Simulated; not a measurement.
# La2Ru4Si4, PBE: a self-consistent calculation at fixed positions

Program: an electronic-structure code (development build), plane waves with its own PAW datasets. The cell is disordered. It was generated, and needn't be a real material.

## Input

Lengths are in Å, energies in eV and positions fractional. Keys for the starting density, mixing and convergence are left out.

```yaml
crystal:
  lattice:
    - [5.709101, 0.418299, -0.474019]
    - [-0.873666, 5.969886, 0.427892]
    - [0.614786, -0.983992, 5.071158]
  atoms:
    - { symbol: La, position: [0.252752, 0.361666, 0.404474] }
    - { symbol: La, position: [0.790142, 0.740441, 0.743041] }
    - { symbol: Ru, position: [0.386146, 0.950076, 0.05308] }
    - { symbol: Ru, position: [0.6967, 0.094401, 0.424099] }
    - { symbol: Ru, position: [0.246691, 0.895743, 0.525624] }
    - { symbol: Ru, position: [0.071058, 0.185163, 0.881524] }
    - { symbol: Si, position: [0.695561, 0.608026, 0.224777] }
    - { symbol: Si, position: [0.364931, 0.554862, 0.902414] }
    - { symbol: Si, position: [0.07176, 0.679237, 0.146978] }
    - { symbol: Si, position: [0.595548, 0.294606, 0.971316] }
kpoints:
  mp_grid: { grid: [3, 3, 4], shift: [0.5, 0.5, 0.5] }
magnetization:
  spin_polarized: false
scf:
  occupations: { method: fermi_dirac }
  lower_state_search: "off"
hamiltonian:
  pseudopotentials: { kind: paw }
  xc: pbe
basis:
  ecutwfc: 420
```

## Result

- Free energy: -38554.8224 eV per cell, -3855.4822 eV per atom (its zero depends on the PAW datasets)
- Energy extrapolated to zero smearing: -38554.6577 eV per cell
- Valence electrons: 102
- k-points at the start of the run: 18
- Spin: not polarised

Electrons near each atom are the smooth valence density's integral over a sphere (radii in Å: La 1.40, Ru 1.40, Si 1.40). The spheres may overlap, only waves up to 11 Å⁻¹ are summed, and the values aren't ionic charges.

| Atom | Electrons |
|---|---|
| La 1 | 8.51 |
| La 2 | 8.54 |
| Ru 3 | 15.43 |
| Ru 4 | 14.85 |
| Ru 5 | 15.17 |
| Ru 6 | 15.06 |
| Si 7 | 3.82 |
| Si 8 | 4.06 |
| Si 9 | 4.04 |
| Si 10 | 3.76 |

Long-wave Fourier components of the smooth valence density, as its integral over the cell times exp(-iG·r), in electrons:

| h k l | d, Å | Re | Im |
|---|---|---|---|
| 0 1 0 | 5.976 | 28.5 | -3.20 |
| 1 0 0 | 5.726 | -2.98 | -15.1 |
| 0 0 1 | 5.154 | -2.48 | 1.26 |
| 1 -1 0 | 4.299 | -7.67 | 0.29 |
| 0 1 -1 | 4.189 | -1.87 | -1.69 |
| 1 1 0 | 3.988 | -3.95 | -12.4 |
| 1 0 1 | 3.856 | 1.68 | 6.57 |
| 1 0 -1 | 3.807 | 0.37 | -16.5 |
| 0 1 1 | 3.669 | -4.62 | -3.16 |
| 1 -1 1 | 3.488 | 5.97 | 15.0 |
| 1 1 -1 | 3.284 | -19.4 | -17.7 |
| 1 -1 -1 | 3.142 | 7.12 | -12.4 |
| 1 1 1 | 3.038 | 0.66 | -16.6 |
| 0 2 0 | 2.988 | 2.12 | 0.47 |

This state isn't known to be the ground state.
